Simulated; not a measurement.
# F2Tm2S2, PBE +U: a self-consistent calculation at fixed positions

Program: an electronic-structure code (development build), plane waves with its own PAW datasets. The cell is a known structure type with other elements put in, at an estimated volume. It was generated, and needn't be a real material.

## Input

Lengths are in Å, energies in eV and positions fractional. Keys for the starting density, mixing and convergence are left out.

```yaml
crystal:
  lattice:
    - [3.860759, 0.0, 0.0]
    - [0.0, 3.860759, 0.0]
    - [0.0, 0.0, 6.660808]
  atoms:
    - { symbol: F, position: [0.75, 0.25, 0.0] }
    - { symbol: F, position: [0.25, 0.75, 0.0] }
    - { symbol: Tm, position: [0.25, 0.25, 0.2305], spin: 2.0 }
    - { symbol: Tm, position: [0.75, 0.75, 0.7695], spin: 2.0 }
    - { symbol: S, position: [0.25, 0.25, 0.648] }
    - { symbol: S, position: [0.75, 0.75, 0.352] }
kpoints:
  mp_grid: { grid: [5, 5, 3], shift: [0.0, 0.0, 0.5] }
magnetization:
  spin_polarized: true
scf:
  occupations: { method: fermi_dirac }
hamiltonian:
  pseudopotentials: { kind: paw }
  xc: pbe
  hubbard:
    projectors: all-electron-ortho-atomic
    sites: [{ species: Tm, l: f, u_eff: 5.54 }]
    double_counting: amf
basis:
  ecutwfc: 420
```

## Result

- Free energy: -29261.6168 eV per cell, -4876.9361 eV per atom (its zero depends on the PAW datasets)
- Energy extrapolated to zero smearing: -29261.6166 eV per cell
- Valence electrons: 72
- k-points at the start of the run: 38 (the crystal's symmetry wasn't imposed)
- Spin: collinear, with every site's spin moment under 0.01 μB

Electrons near each atom are the smooth valence density's integral over a sphere (radii in Å: F 0.96, Tm 1.40, S 1.32). The spheres may overlap, only waves up to 11 Å⁻¹ are summed, and the values aren't ionic charges.

| Atom | Electrons |
|---|---|
| F 1 | 6.71 |
| F 2 | 6.71 |
| Tm 3 | 20.56 |
| Tm 4 | 20.56 |
| S 5 | 5.42 |
| S 6 | 5.42 |

Long-wave Fourier components of the smooth valence density, as the integral over the cell of the density times exp(-iG·r), in electrons:

| h k l | d, Å | Re | Im |
|---|---|---|---|
| 0 0 1 | 6.661 | 12.1 | 0.00 |
| 0 1 1 | 3.340 | -27.5 | 0.00 |
| 0 1 -1 | 3.340 | 27.5 | 0.00 |
| 1 0 1 | 3.340 | -27.5 | 0.00 |
| 1 0 -1 | 3.340 | 27.5 | 0.00 |
| 0 0 2 | 3.330 | -22.3 | 0.00 |
| 1 1 0 | 2.730 | -23.4 | 0.00 |
| 1 -1 0 | 2.730 | 23.4 | 0.00 |
| 1 1 1 | 2.526 | 8.71 | -0.01 |
| 1 1 -1 | 2.526 | 8.71 | 0.01 |
| 1 -1 1 | 2.526 | -8.71 | -0.01 |
| 1 -1 -1 | 2.526 | -8.71 | 0.01 |
| 0 1 2 | 2.522 | -10.3 | 0.00 |
| 0 1 -2 | 2.522 | 10.3 | 0.00 |

This state isn't known to be the ground state. An open f shell has many self-consistent states, and a run often ends in a higher one.
